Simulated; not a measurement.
# IrSb, PBE: a self-consistent calculation at fixed positions

Program: an electronic-structure code (development build), plane waves with its own PAW datasets. The cell is a known structure type with other elements put in, at an estimated volume. It was generated, and needn't be a real material.

## Input

Lengths are in Å, energies in eV and positions fractional. Keys for the starting density, mixing and convergence are left out.

```yaml
crystal:
  lattice:
    - [0.0, 2.832386, 2.832386]
    - [2.832386, 0.0, 2.832386]
    - [2.832386, 2.832386, 0.0]
  atoms:
    - { symbol: Ir, position: [0.0, 0.0, 0.0] }
    - { symbol: Sb, position: [0.5, 0.5, 0.5] }
kpoints:
  mp_grid: { grid: [6, 6, 6], shift: [0.0, 0.0, 0.0] }
magnetization:
  spin_polarized: false
scf:
  occupations: { method: gaussian, width: 0.1221 }
  lower_state_search: "off"
hamiltonian:
  pseudopotentials: { kind: paw }
  xc: pbe
basis:
  ecutwfc: 420
```

## Result

- Free energy: -18419.1641 eV per cell, -9209.5821 eV per atom (its zero depends on the PAW datasets)
- Energy extrapolated to zero smearing: -18419.1590 eV per cell
- Valence electrons: 32
- k-points at the start of the run: 16
- Spin: not polarised

Electrons near each atom are the smooth valence density's integral over a sphere (radii in Å: Ir 1.40, Sb 1.40). The spheres may overlap, only waves up to 11 Å⁻¹ are summed, and the values aren't ionic charges.

| Atom | Electrons |
|---|---|
| Ir 1 | 15.83 |
| Sb 2 | 13.01 |

Long-wave Fourier components of the smooth valence density, as the integral over the cell of the density times exp(-iG·r), in electrons:

| h k l | d, Å | Re | Im |
|---|---|---|---|
| 0 0 1 | 3.271 | 1.37 | 0.00 |
| 0 1 0 | 3.271 | 1.37 | 0.00 |
| 1 0 0 | 3.271 | 1.37 | 0.00 |
| 1 1 1 | 3.271 | 1.37 | 0.00 |
| 0 1 1 | 2.832 | 17.7 | 0.00 |
| 1 0 1 | 2.832 | 17.7 | 0.00 |
| 1 1 0 | 2.832 | 17.7 | 0.00 |
| 1 2 1 | 2.003 | 11.6 | 0.00 |
| 2 1 1 | 2.003 | 11.6 | 0.00 |
| 0 1 -1 | 2.003 | 11.6 | 0.00 |
| 1 0 -1 | 2.003 | 11.6 | 0.00 |
| 1 1 2 | 2.003 | 11.6 | 0.00 |
| 1 -1 0 | 2.003 | 11.6 | 0.00 |
| 0 1 2 | 1.708 | -0.71 | 0.00 |

This state isn't known to be the ground state.
